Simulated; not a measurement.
# N8, PBE: a self-consistent calculation at fixed positions

Program: an electronic-structure code (development build), plane waves with its own PAW datasets. The cell is strained, with displaced atoms. It was generated, and needn't be a real material.

## Input

Lengths are in Å, energies in eV and positions fractional. Keys for the starting density, mixing and convergence are left out.

```yaml
crystal:
  lattice:
    - [5.27800075, 0.00973681, 0.12044823]
    - [0.00973681, 5.45008039, 0.01352885]
    - [0.12044823, 0.01352885, 5.25166757]
  atoms:
    - { symbol: "N", position: [0.04318744, 0.06310836, 0.05350289] }
    - { symbol: "N", position: [0.44284912, 0.94759545, 0.55592075] }
    - { symbol: "N", position: [0.55472643, 0.44603063, 0.94007543] }
    - { symbol: "N", position: [0.94296345, 0.56488936, 0.45110768] }
    - { symbol: "N", position: [0.93722854, 0.94380099, 0.93770941] }
    - { symbol: "N", position: [0.55562949, 0.04814127, 0.4497257] }
    - { symbol: "N", position: [0.44415718, 0.55906525, 0.05041235] }
    - { symbol: "N", position: [0.04818347, 0.43755916, 0.54745691] }
kpoints:
  mp_grid: { grid: [4, 4, 4], shift: [0.0, 0.0, 0.5] }
magnetization:
  spin_polarized: false
scf:
  occupations: { method: fermi_dirac }
  lower_state_search: "off"
hamiltonian:
  pseudopotentials: { kind: paw }
  xc: pbe
basis:
  ecutwfc: 420
```

## Result

- Free energy: -3069.0144 eV per cell, -383.6268 eV per atom (its zero depends on the PAW datasets)
- Energy extrapolated to zero smearing: -3069.0144 eV per cell
- Valence electrons: 40
- k-points at the start of the run: 32
- Spin: not polarised

Electrons near each atom are the smooth valence density's integral over a sphere (radii in Å: N 1.02). The spheres may overlap, only waves up to 11 Å⁻¹ are summed, and the values aren't ionic charges.

| Atom | Electrons |
|---|---|
| N 1 | 5.65 |
| N 2 | 6.08 |
| N 3 | 5.88 |
| N 4 | 5.80 |
| N 5 | 5.65 |
| N 6 | 6.08 |
| N 7 | 5.88 |
| N 8 | 5.80 |

Long-wave Fourier components of the smooth valence density, as its integral over the cell times exp(-iG·r), in electrons:

| h k l | d, Å | Re | Im |
|---|---|---|---|
| 0 1 0 | 5.450 | 0.22 | 0.13 |
| 1 0 0 | 5.274 | 0.08 | 0.66 |
| 0 0 1 | 5.247 | -0.25 | 0.57 |
| 1 0 1 | 3.808 | -0.31 | -0.04 |
| 1 1 0 | 3.796 | -0.17 | -0.13 |
| 0 1 1 | 3.789 | -0.28 | -0.04 |
| 1 -1 0 | 3.783 | 0.06 | 0.61 |
| 0 1 -1 | 3.771 | -0.31 | -0.28 |
| 1 0 -1 | 3.638 | 0.01 | 0.35 |
| 1 1 1 | 3.130 | 22.4 | 0.48 |
| 1 -1 1 | 3.113 | 22.3 | 0.97 |
| 1 -1 -1 | 3.027 | 21.2 | 0.54 |
| 1 1 -1 | 3.024 | 21.8 | 0.03 |
| 0 2 0 | 2.725 | 17.6 | -0.26 |

This state isn't known to be the ground state.
